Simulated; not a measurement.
# BiF3, r2SCAN: a self-consistent calculation at fixed positions

Program: an electronic-structure code (development build), plane waves with its own PAW datasets. The cell matches entry 7202532 of the Crystallography Open Database, at 1.009 times its volume per atom.

## Input

Lengths are in Å, energies in eV and positions fractional. Keys for the starting density, mixing and convergence are left out.

```yaml
crystal:
  lattice:
    - [0.0, 2.90026644, 2.90026644]
    - [2.90026644, 0.0, 2.90026644]
    - [2.90026644, 2.90026644, 0.0]
  atoms:
    - { symbol: Bi, position: [0.0, 0.0, 0.0] }
    - { symbol: F, position: [0.5, 0.5, 0.5] }
    - { symbol: F, position: [0.25, 0.25, 0.25] }
    - { symbol: F, position: [0.75, 0.75, 0.75] }
kpoints:
  mp_grid: { grid: [5, 5, 5], shift: [0.0, 0.0, 0.0] }
magnetization:
  spin_polarized: false
scf:
  occupations: { method: fermi_dirac }
  lower_state_search: "off"
hamiltonian:
  pseudopotentials: { kind: paw }
  xc: r2scan
basis:
  ecutwfc: 500
```

## Result

- Free energy: -14841.1302 eV per cell, -3710.2826 eV per atom (its zero depends on the PAW datasets)
- Energy extrapolated to zero smearing: -14841.1302 eV per cell
- Valence electrons: 36
- k-points at the start of the run: 10
- Spin: not polarised

Electrons near each atom are the smooth valence density's integral over a sphere (radii in Å: Bi 1.40, F 0.96). The spheres may overlap, only waves up to 11 Å⁻¹ are summed, and the values aren't ionic charges.

| Atom | Electrons |
|---|---|
| Bi 1 | 12.22 |
| F 2 | 6.70 |
| F 3 | 6.72 |
| F 4 | 6.72 |

Long-wave Fourier components of the smooth valence density, as its integral over the cell times exp(-iG·r), in electrons:

| h k l | d, Å | Re | Im |
|---|---|---|---|
| 0 0 1 | 3.349 | 2.71 | 0.00 |
| 0 1 0 | 3.349 | 2.71 | 0.00 |
| 1 0 0 | 3.349 | 2.71 | 0.00 |
| 1 1 1 | 3.349 | 2.71 | 0.00 |
| 0 1 1 | 2.900 | 2.16 | 0.00 |
| 1 0 1 | 2.900 | 2.16 | 0.00 |
| 1 1 0 | 2.900 | 2.16 | 0.00 |
| 0 1 -1 | 2.051 | 17.1 | 0.00 |
| 1 0 -1 | 2.051 | 17.1 | 0.00 |
| 1 1 2 | 2.051 | 17.1 | 0.00 |
| 1 2 1 | 2.051 | 17.1 | 0.00 |
| 1 -1 0 | 2.051 | 17.1 | 0.00 |
| 2 1 1 | 2.051 | 17.1 | 0.00 |
| 0 1 2 | 1.749 | 0.08 | 0.00 |

This state isn't known to be the ground state.
